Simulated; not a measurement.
# CoSrO2, HSE06: a self-consistent calculation at fixed positions

Program: an electronic-structure code (development build), plane waves with its own PAW datasets. The cell is a known structure type with other elements put in, at an estimated volume. It was generated, and needn't be a real material.

## Input

Lengths are in Å, energies in eV and positions fractional. Keys for the starting density, mixing and convergence are left out.

```yaml
crystal:
  lattice:
    - [1.578748, 2.734471, 0.0]
    - [-1.578748, 2.734471, 0.0]
    - [0.0, -1.822977, 5.750975]
  atoms:
    - { symbol: Co, position: [0.5, 0.5, 0.5], spin: 3.0 }
    - { symbol: Sr, position: [0.0, 0.0, 0.0] }
    - { symbol: O, position: [0.235, 0.235, 0.705] }
    - { symbol: O, position: [0.765, 0.765, 0.295] }
kpoints:
  mp_grid: { grid: [7, 7, 3], shift: [0, 0, 0] }
magnetization:
  spin_polarized: true
scf:
  occupations: { method: fermi_dirac }
hamiltonian:
  pseudopotentials: { kind: paw }
  xc: hse06
basis:
  ecutwfc: 420
```

## Result

- Free energy: -9807.7971 eV per cell, -2451.9493 eV per atom (its zero depends on the PAW datasets)
- Energy extrapolated to zero smearing: -9807.7971 eV per cell
- Valence electrons: 39
- k-points at the start of the run: 44
- Spin: collinear
- Total spin moment of the cell: about 3.0 μB

Electrons near each atom are the smooth valence density's integral over a sphere (radii in Å: Co 1.39, Sr 1.40, O 0.95). The spheres may overlap, only waves up to 11 Å⁻¹ are summed, and the values aren't ionic charges. The spin moments are the program's own, from other spheres that don't overlap.

| Atom | Electrons | Spin moment, μB |
|---|---|---|
| Co 1 | 16.24 | 2.66 |
| Sr 2 | 8.25 | 0.00 |
| O 3 | 5.74 | 0.12 |
| O 4 | 5.74 | 0.12 |

Long-wave Fourier components of the smooth valence density, as its integral over the cell times exp(-iG·r), in electrons:

| h k l | d, Å | Re | Im |
|---|---|---|---|
| 0 0 1 | 5.751 | -10.8 | 0.00 |
| 0 0 2 | 2.876 | 8.95 | 0.00 |
| 1 0 0 | 2.701 | -6.91 | 0.00 |
| 0 1 0 | 2.701 | -6.91 | 0.00 |
| 1 1 -1 | 2.701 | -6.93 | 0.00 |
| 0 1 -1 | 2.607 | 7.35 | 0.00 |
| 1 0 -1 | 2.607 | 7.35 | 0.00 |
| 1 1 0 | 2.607 | 7.39 | 0.00 |
| 1 0 1 | 2.309 | 20.7 | 0.00 |
| 1 1 -2 | 2.309 | 20.7 | 0.00 |
| 0 1 1 | 2.309 | 20.7 | 0.00 |
| 1 0 -2 | 2.143 | -4.46 | 0.00 |
| 1 1 1 | 2.143 | -4.55 | 0.00 |
| 0 1 -2 | 2.143 | -4.46 | 0.00 |

This state isn't known to be the ground state. A hybrid can settle in a wrong state on a partly filled d or f shell, so these values are doubtful.
